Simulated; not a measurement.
# OISn, a composed functional: a self-consistent calculation at fixed positions

Program: an electronic-structure code (development build), plane waves with its own PAW datasets. The cell is a known structure type with other elements put in, at an estimated volume. It was generated, and needn't be a real material.

## Input

Lengths are in Å, energies in eV and positions fractional. Keys for the starting density, mixing and convergence are left out.

```yaml
crystal:
  lattice:
    - [3.886516, 0.0, 0.0]
    - [-1.943258, 3.365825, 0.0]
    - [0.0, 0.0, 6.112365]
  atoms:
    - { symbol: O, position: [0.6667, 0.3333, 0.4227] }
    - { symbol: I, position: [0.3333, 0.6667, 0.7214] }
    - { symbol: Sn, position: [0.0, 0.0, 0.0] }
kpoints:
  mp_grid: { grid: [5, 5, 3], shift: [0.0, 0.0, 0.0] }
magnetization:
  spin_polarized: false
scf:
  occupations: { method: fermi_dirac }
  lower_state_search: "off"
hamiltonian:
  pseudopotentials: { kind: paw }
  xc: { exchange: b88, correlation: pbe }
basis:
  ecutwfc: 420
```

## Result

- Free energy: -14143.2323 eV per cell, -4714.4108 eV per atom (its zero depends on the PAW datasets)
- Energy extrapolated to zero smearing: -14143.1657 eV per cell
- Valence electrons: 37
- k-points at the start of the run: 24
- Spin: not polarised

Electrons near each atom are the smooth valence density's integral over a sphere (radii in Å: O 0.95, I 1.40, Sn 1.40). The spheres may overlap, only waves up to 11 Å⁻¹ are summed, and the values aren't ionic charges.

| Atom | Electrons |
|---|---|
| O 1 | 5.28 |
| I 2 | 15.06 |
| Sn 3 | 12.15 |

Long-wave Fourier components of the smooth valence density, as its integral over the cell times exp(-iG·r), in electrons:

| h k l | d, Å | Re | Im |
|---|---|---|---|
| 0 0 1 | 6.112 | 4.15 | 11.6 |
| 0 1 0 | 3.366 | 1.00 | 5.43 |
| 1 0 0 | 3.366 | 1.00 | -5.43 |
| 1 -1 0 | 3.366 | 1.00 | 5.43 |
| 0 0 2 | 3.056 | 1.13 | 0.32 |
| 0 1 1 | 2.948 | 0.55 | -2.00 |
| 0 1 -1 | 2.948 | 21.0 | 5.73 |
| 1 0 1 | 2.948 | 21.0 | -5.73 |
| 1 0 -1 | 2.948 | 0.55 | 2.00 |
| 1 -1 1 | 2.948 | 0.56 | -2.00 |
| 1 -1 -1 | 2.948 | 21.0 | 5.73 |
| 0 1 2 | 2.263 | 13.4 | -7.89 |
| 0 1 -2 | 2.263 | 4.11 | -7.74 |
| 1 0 2 | 2.263 | 4.11 | 7.74 |

This state isn't known to be the ground state.
